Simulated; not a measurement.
# SbI3, RPBE: a self-consistent calculation at fixed positions

Program: an electronic-structure code (development build), plane waves with its own PAW datasets. The cell is a known structure type with other elements put in, at an estimated volume. It was generated, and needn't be a real material.

## Input

Lengths are in Å, energies in eV and positions fractional. Keys for the starting density, mixing and convergence are left out.

```yaml
crystal:
  lattice:
    - [5.934984, 0.0, 0.0]
    - [0.0, 3.673451, 0.0]
    - [0.0, 0.0, 6.430696]
  atoms:
    - { symbol: Sb, position: [0.0, 0.0, 0.0] }
    - { symbol: I, position: [0.5, 0.5, 0.17] }
    - { symbol: I, position: [0.0, 0.5, 0.5] }
    - { symbol: I, position: [0.5, 0.0, 0.65] }
kpoints:
  mp_grid: { grid: [3, 5, 3], shift: [0.0, 0.5, 0.5] }
magnetization:
  spin_polarized: false
scf:
  occupations: { method: fermi_dirac }
  lower_state_search: "off"
hamiltonian:
  pseudopotentials: { kind: paw }
  xc: rpbe
basis:
  ecutwfc: 420
```

## Result

- Free energy: -29057.3314 eV per cell, -7264.3329 eV per atom (its zero depends on the PAW datasets)
- Energy extrapolated to zero smearing: -29057.2493 eV per cell
- Valence electrons: 66
- k-points at the start of the run: 12
- Spin: not polarised

Electrons near each atom are the smooth valence density's integral over a sphere (radii in Å: Sb 1.40, I 1.40). The spheres may overlap, only waves up to 11 Å⁻¹ are summed, and the values aren't ionic charges.

| Atom | Electrons |
|---|---|
| Sb 1 | 12.64 |
| I 2 | 14.96 |
| I 3 | 14.97 |
| I 4 | 14.95 |

Long-wave Fourier components of the smooth valence density, as its integral over the cell times exp(-iG·r), in electrons:

| h k l | d, Å | Re | Im |
|---|---|---|---|
| 0 0 1 | 6.431 | -3.60 | -0.99 |
| 1 0 0 | 5.935 | -2.03 | 0.00 |
| 1 0 1 | 4.361 | -0.47 | 0.86 |
| 1 0 -1 | 4.361 | -0.47 | -0.86 |
| 0 1 0 | 3.674 | -1.71 | 0.00 |
| 0 0 2 | 3.215 | 10.9 | -19.1 |
| 0 1 1 | 3.190 | 8.37 | 17.9 |
| 0 1 -1 | 3.190 | 8.37 | -17.9 |
| 1 1 0 | 3.123 | -1.46 | 0.00 |
| 1 -1 0 | 3.123 | -1.46 | 0.00 |
| 2 0 0 | 2.967 | 38.6 | 0.00 |
| 1 0 2 | 2.827 | 26.0 | 17.1 |
| 1 0 -2 | 2.827 | 26.0 | -17.1 |
| 1 1 1 | 2.810 | 27.9 | -16.0 |

This state isn't known to be the ground state.
